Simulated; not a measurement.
# Ba2H2I2, r2SCAN: a self-consistent calculation at fixed positions

Program: an electronic-structure code (development build), plane waves with its own PAW datasets. The cell is strained, with displaced atoms. It was generated, and needn't be a real material.

## Input

Lengths are in Å, energies in eV and positions fractional. Keys for the starting density, mixing and convergence are left out.

```yaml
crystal:
  lattice:
    - [4.841614, -0.052245, -0.04255]
    - [-0.052245, 4.812687, -0.02276]
    - [-0.069333, -0.037086, 7.599322]
  atoms:
    - { symbol: Ba, position: [0.036775, 0.496993, 0.139272] }
    - { symbol: Ba, position: [0.564097, 0.014806, 0.792219] }
    - { symbol: H, position: [0.023024, 0.962484, 0.003655] }
    - { symbol: H, position: [0.544374, 0.423078, 0.985467] }
    - { symbol: I, position: [0.989307, 0.472518, 0.710164] }
    - { symbol: I, position: [0.47476, 0.034966, 0.281565] }
kpoints:
  mp_grid: { grid: [4, 4, 3], shift: [0.0, 0.0, 0.0] }
magnetization:
  spin_polarized: false
scf:
  occupations: { method: fermi_dirac }
  lower_state_search: "off"
hamiltonian:
  pseudopotentials: { kind: paw }
  xc: r2scan
basis:
  ecutwfc: 500
```

## Result

- Free energy: -27024.3326 eV per cell, -4504.0554 eV per atom (its zero depends on the PAW datasets)
- Energy extrapolated to zero smearing: -27024.3326 eV per cell
- Valence electrons: 56
- k-points at the start of the run: 26
- Spin: not polarised

Electrons near each atom are the smooth valence density's integral over a sphere (radii in Å: Ba 1.40, H 0.66, I 1.40). The spheres may overlap, only waves up to 11 Å⁻¹ are summed, and the values aren't ionic charges.

| Atom | Electrons |
|---|---|
| Ba 1 | 7.37 |
| Ba 2 | 7.36 |
| H 3 | 0.65 |
| H 4 | 0.65 |
| I 5 | 15.22 |
| I 6 | 15.17 |

Long-wave Fourier components of the smooth valence density, as its integral over the cell times exp(-iG·r), in electrons:

| h k l | d, Å | Re | Im |
|---|---|---|---|
| 0 0 1 | 7.598 | 2.54 | 1.45 |
| 1 0 0 | 4.840 | 0.50 | -0.09 |
| 0 1 0 | 4.812 | -0.05 | -6.29 |
| 1 0 -1 | 4.116 | 7.26 | -15.7 |
| 0 1 -1 | 4.083 | -1.14 | 15.8 |
| 1 0 1 | 4.049 | -4.32 | 15.8 |
| 0 1 1 | 4.047 | -1.44 | -14.4 |
| 0 0 2 | 3.799 | -24.9 | -3.28 |
| 1 -1 0 | 3.450 | -28.5 | -1.57 |
| 1 1 0 | 3.376 | -27.9 | 1.11 |
| 1 -1 -1 | 3.148 | 7.97 | 1.64 |
| 1 -1 1 | 3.135 | -2.46 | -0.73 |
| 1 1 -1 | 3.108 | 1.19 | 1.61 |
| 1 1 1 | 3.063 | 5.08 | 1.76 |

This state isn't known to be the ground state.
